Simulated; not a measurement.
# Li2Br3Rb2, revPBE0: a self-consistent calculation at fixed positions

Program: an electronic-structure code (development build), plane waves with its own PAW datasets. The cell is a crystal's, with a point defect. It was generated, and needn't be a real material.

## Input

Lengths are in Å, energies in eV and positions fractional. Keys for the starting density, mixing and convergence are left out.

```yaml
crystal:
  lattice:
    - [-0.123982, 4.138933, 0.052308]
    - [7.333074, -2.284248, -0.077383]
    - [0.051866, -0.091743, -7.750542]
  atoms:
    - { symbol: Li, position: [0.094271, 0.200093, 0.230902] }
    - { symbol: Li, position: [0.835476, 0.770292, 0.746554] }
    - { symbol: Br, position: [0.017934, 0.99977, 0.00445] }
    - { symbol: Br, position: [0.348606, 0.634246, 0.757791] }
    - { symbol: Br, position: [0.712898, 0.399962, 0.262153] }
    - { symbol: Rb, position: [0.672928, 0.252694, 0.738115] }
    - { symbol: Rb, position: [0.337062, 0.780972, 0.269568] }
kpoints:
  mp_grid: { grid: [3, 2, 1], shift: [0, 0, 0] }
magnetization:
  spin_polarized: false
scf:
  occupations: { method: gaussian, width: 0.0339 }
hamiltonian:
  pseudopotentials: { kind: paw }
  xc: revpbe0
total_charge: 1
basis:
  ecutwfc: 420
```

## Result

The hybrid ran on the mesh above. Its free energy and density were then corrected to a 5×3×3 mesh, by adding the change that a revPBE run showed between the two meshes.

- Free energy: -15335.4727 eV per cell, -2190.7818 eV per atom (its zero depends on the PAW datasets)
- Valence electrons: 44
- k-points at the start of the run: 4
- Spin: not polarised

Electrons near each atom are the smooth valence density's integral over a sphere (radii in Å: Li 1.40, Br 1.40, Rb 1.40). The spheres may overlap, only waves up to 11 Å⁻¹ are summed, and the values aren't ionic charges.

| Atom | Electrons |
|---|---|
| Li 1 | 2.73 |
| Li 2 | 3.21 |
| Br 3 | 6.16 |
| Br 4 | 6.21 |
| Br 5 | 6.11 |
| Rb 6 | 7.44 |
| Rb 7 | 7.45 |

Long-wave Fourier components of the smooth valence density, as its integral over the cell times exp(-iG·r), in electrons:

| h k l | d, Å | Re | Im |
|---|---|---|---|
| 0 0 1 | 7.748 | 5.03 | -0.15 |
| 0 1 0 | 7.261 | -0.68 | 0.94 |
| 0 1 1 | 5.332 | 7.08 | -1.35 |
| 0 1 -1 | 5.265 | 4.43 | 1.00 |
| 1 -1 0 | 4.038 | -5.10 | -0.54 |
| 1 0 0 | 3.914 | -2.11 | 1.00 |
| 0 0 2 | 3.874 | -18.9 | 0.72 |
| 0 2 0 | 3.631 | -8.86 | 1.30 |
| 1 -1 -1 | 3.621 | 6.40 | -0.97 |
| 1 -1 1 | 3.542 | 3.87 | 1.22 |
| 1 0 -1 | 3.521 | 9.22 | 1.03 |
| 1 0 1 | 3.467 | -0.37 | -2.60 |
| 0 1 2 | 3.436 | 4.97 | -1.38 |
| 0 1 -2 | 3.400 | 9.26 | 0.23 |

This state isn't known to be the ground state.
